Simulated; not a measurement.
# As2Sn2O9Cs2, r2SCAN: a self-consistent calculation at fixed positions

Program: an electronic-structure code (development build), plane waves with its own PAW datasets. The cell is a known structure type with other elements put in, then strained and with its atoms displaced. It was generated, and needn't be a real material.

## Input

Lengths are in Å, energies in eV and positions fractional. Keys for the starting density, mixing and convergence are left out.

```yaml
crystal:
  lattice:
    - [7.372676, -0.012592, -0.105794]
    - [-0.771398, 8.47126, -0.048714]
    - [-1.668616, -1.729586, 4.725367]
  atoms:
    - { symbol: As, position: [0.876621, 0.268949, 0.132671] }
    - { symbol: As, position: [0.135704, 0.704241, 0.849991] }
    - { symbol: Sn, position: [0.726685, 0.475575, 0.690534] }
    - { symbol: Sn, position: [0.261136, 0.522677, 0.324555] }
    - { symbol: O, position: [0.78946, 0.26061, 0.416784] }
    - { symbol: O, position: [0.200998, 0.720262, 0.567988] }
    - { symbol: O, position: [0.78769, 0.091202, 0.876081] }
    - { symbol: O, position: [0.220112, 0.910645, 0.122306] }
    - { symbol: O, position: [0.746904, 0.442043, 0.022257] }
    - { symbol: O, position: [0.253352, 0.570316, 0.979586] }
    - { symbol: O, position: [0.923588, 0.664453, 0.785395] }
    - { symbol: O, position: [0.097425, 0.344459, 0.214433] }
    - { symbol: O, position: [0.501388, 0.492366, 0.488364] }
    - { symbol: Cs, position: [0.727887, 0.840437, 0.284351] }
    - { symbol: Cs, position: [0.29456, 0.157311, 0.714423] }
kpoints:
  mp_grid: { grid: [3, 3, 4], shift: [0.5, 0.5, 0.0] }
magnetization:
  spin_polarized: false
scf:
  occupations: { method: fermi_dirac }
  lower_state_search: "off"
hamiltonian:
  pseudopotentials: { kind: paw }
  xc: r2scan
basis:
  ecutwfc: 500
```

## Result

- Free energy: -38285.7261 eV per cell, -2552.3817 eV per atom (its zero depends on the PAW datasets)
- Energy extrapolated to zero smearing: -38285.6967 eV per cell
- Valence electrons: 130
- k-points at the start of the run: 19
- Spin: not polarised

Electrons near each atom are the smooth valence density's integral over a sphere (radii in Å: As 1.40, Sn 1.40, O 0.95, Cs 1.40). The spheres may overlap, only waves up to 11 Å⁻¹ are summed, and the values aren't ionic charges.

| Atom | Electrons |
|---|---|
| As 1 | 16.74 |
| As 2 | 17.45 |
| Sn 3 | 13.66 |
| Sn 4 | 13.94 |
| O 5 | 5.67 |
| O 6 | 5.80 |
| O 7 | 5.82 |
| O 8 | 5.63 |
| O 9 | 5.79 |
| O 10 | 5.90 |
| O 11 | 6.26 |
| O 12 | 6.27 |
| O 13 | 6.07 |
| Cs 14 | 6.67 |
| Cs 15 | 6.67 |

Long-wave Fourier components of the smooth valence density, as its integral over the cell times exp(-iG·r), in electrons:

| h k l | d, Å | Re | Im |
|---|---|---|---|
| 0 1 0 | 7.927 | -36.4 | -0.40 |
| 1 0 0 | 6.810 | 22.2 | -1.14 |
| 1 -1 0 | 5.809 | -27.7 | 1.77 |
| 0 1 -1 | 4.854 | 23.2 | 0.79 |
| 1 0 -1 | 4.787 | 20.1 | 1.62 |
| 1 1 0 | 4.697 | 27.2 | 3.03 |
| 0 0 1 | 4.689 | 10.2 | 0.24 |
| 1 1 -1 | 4.543 | 8.65 | -2.91 |
| 0 2 0 | 3.963 | -3.08 | -4.30 |
| 1 -2 0 | 3.792 | -10.4 | 2.21 |
| 1 -1 -1 | 3.761 | -49.5 | 2.97 |
| 0 2 -1 | 3.747 | -33.3 | -1.76 |
| 1 -1 1 | 3.545 | 18.4 | -0.72 |
| 0 1 1 | 3.527 | -10.8 | -2.07 |

This state isn't known to be the ground state.
